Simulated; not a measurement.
# HOHo, r2SCAN: a self-consistent calculation at fixed positions

Program: an electronic-structure code (development build), plane waves with its own PAW datasets. The system is an isolated atom, molecule or cluster in a periodic box.

## Input

Lengths are in Å, energies in eV and positions fractional. Keys for the starting density, mixing and convergence are left out.

```yaml
crystal:
  lattice:
    - [8.142329, 0.0, 0.0]
    - [0.0, 8.66517, 0.0]
    - [0.0, 0.0, 9.486402]
  atoms:
    - { symbol: H, position: [0.534025316, 0.413356007, 0.377572018] }
    - { symbol: O, position: [0.560101296, 0.523346643, 0.40799785] }
    - { symbol: Ho, position: [0.439898704, 0.586643993, 0.622427982] }
kpoints:
  mp_grid: { grid: [1, 1, 1], shift: [0.0, 0.0, 0.0] }
magnetization:
  spin_polarized: false
scf:
  occupations: { method: gaussian, width: 0.1942 }
  lower_state_search: standard
hamiltonian:
  pseudopotentials: { kind: paw }
  xc: r2scan
basis:
  ecutwfc: 500
```

## Result

- Free energy: -11910.7506 eV per cell, -3970.2502 eV per atom (its zero depends on the PAW datasets)
- Energy extrapolated to zero smearing: -11910.5611 eV per cell
- Valence electrons: 28
- k-points at the start of the run: 1
- Spin: not polarised

Electrons near each atom are the smooth valence density's integral over a sphere (radii in Å: H 0.66, O 0.95, Ho 1.40). The spheres may overlap, only waves up to 11 Å⁻¹ are summed, and the values aren't ionic charges.

| Atom | Electrons |
|---|---|
| H 1 | 0.93 |
| O 2 | 5.72 |
| Ho 3 | 18.79 |

Long-wave Fourier components of the smooth valence density, as its integral over the cell times exp(-iG·r), in electrons:

| h k l | d, Å | Re | Im |
|---|---|---|---|
| 0 0 1 | 9.486 | -19.8 | 9.54 |
| 0 1 0 | 8.665 | -23.3 | 10.5 |
| 1 0 0 | 8.142 | -24.2 | -4.57 |
| 0 1 1 | 6.398 | 10.4 | -14.4 |
| 0 1 -1 | 6.398 | 23.0 | -0.09 |
| 1 0 1 | 6.178 | 23.3 | -5.37 |
| 1 0 -1 | 6.178 | 11.3 | 11.0 |
| 1 1 0 | 5.934 | 23.6 | -5.77 |
| 1 -1 0 | 5.934 | 17.2 | 12.5 |
| 1 1 1 | 5.031 | -16.3 | 13.0 |
| 1 1 -1 | 5.031 | -17.3 | -4.32 |
| 1 -1 1 | 5.031 | -23.1 | -4.59 |
| 1 -1 -1 | 5.031 | -1.98 | -12.1 |
| 0 0 2 | 4.743 | 2.82 | -11.0 |

This state isn't known to be the ground state.
